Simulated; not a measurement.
# Ru2SiF6, r2SCAN: a self-consistent calculation at fixed positions

Program: an electronic-structure code (development build), plane waves with its own PAW datasets. The cell is a known structure type with other elements put in, at an estimated volume. It was generated, and needn't be a real material.

## Input

Lengths are in Å, energies in eV and positions fractional. Keys for the starting density, mixing and convergence are left out.

```yaml
crystal:
  lattice:
    - [2.963636, 5.133166, 0.0]
    - [-2.963636, 5.133166, 0.0]
    - [0.0, 0.0, 4.914798]
  atoms:
    - { symbol: Ru, position: [0.33333, 0.33334, 0.33] }
    - { symbol: Ru, position: [0.66667, 0.66666, 0.67] }
    - { symbol: Si, position: [0.0, 0.0, 0.0] }
    - { symbol: F, position: [0.139, 0.722, 0.799] }
    - { symbol: F, position: [0.139, 0.139, 0.799] }
    - { symbol: F, position: [0.722, 0.139, 0.799] }
    - { symbol: F, position: [0.861, 0.278, 0.201] }
    - { symbol: F, position: [0.278, 0.861, 0.201] }
    - { symbol: F, position: [0.861, 0.861, 0.201] }
kpoints:
  mp_grid: { grid: [4, 4, 4], shift: [0.0, 0.0, 0.0] }
magnetization:
  spin_polarized: false
scf:
  occupations: { method: cold, width: 0.0211 }
  lower_state_search: "off"
hamiltonian:
  pseudopotentials: { kind: paw }
  xc: r2scan
basis:
  ecutwfc: 500
```

## Result

- Free energy: -17270.8521 eV per cell, -1918.9836 eV per atom (its zero depends on the PAW datasets)
- Energy extrapolated to zero smearing: -17270.8520 eV per cell
- Valence electrons: 78
- k-points at the start of the run: 13
- Spin: not polarised

Electrons near each atom are the smooth valence density's integral over a sphere (radii in Å: Ru 1.40, Si 1.40, F 0.96). The spheres may overlap, only waves up to 11 Å⁻¹ are summed, and the values aren't ionic charges.

| Atom | Electrons |
|---|---|
| Ru 1 | 14.28 |
| Ru 2 | 14.28 |
| Si 3 | 6.89 |
| F 4 | 6.77 |
| F 5 | 6.77 |
| F 6 | 6.77 |
| F 7 | 6.77 |
| F 8 | 6.77 |
| F 9 | 6.77 |

Long-wave Fourier components of the smooth valence density, as its integral over the cell times exp(-iG·r), in electrons:

| h k l | d, Å | Re | Im |
|---|---|---|---|
| 1 0 0 | 5.133 | 3.68 | 0.00 |
| 0 1 0 | 5.133 | 3.68 | 0.00 |
| 1 1 0 | 5.133 | 3.68 | 0.00 |
| 0 0 1 | 4.915 | 1.42 | 0.00 |
| 1 0 1 | 3.550 | 0.06 | 0.00 |
| 1 0 -1 | 3.550 | 20.8 | 0.00 |
| 0 1 1 | 3.550 | 0.06 | 0.00 |
| 0 1 -1 | 3.550 | 20.8 | 0.00 |
| 1 1 1 | 3.550 | 20.8 | 0.00 |
| 1 1 -1 | 3.550 | 0.06 | 0.00 |
| 1 -1 0 | 2.964 | 11.7 | 0.00 |
| 2 1 0 | 2.964 | 11.7 | 0.00 |
| 1 2 0 | 2.964 | 11.7 | 0.00 |
| 2 0 0 | 2.567 | -20.6 | 0.00 |

This state isn't known to be the ground state.
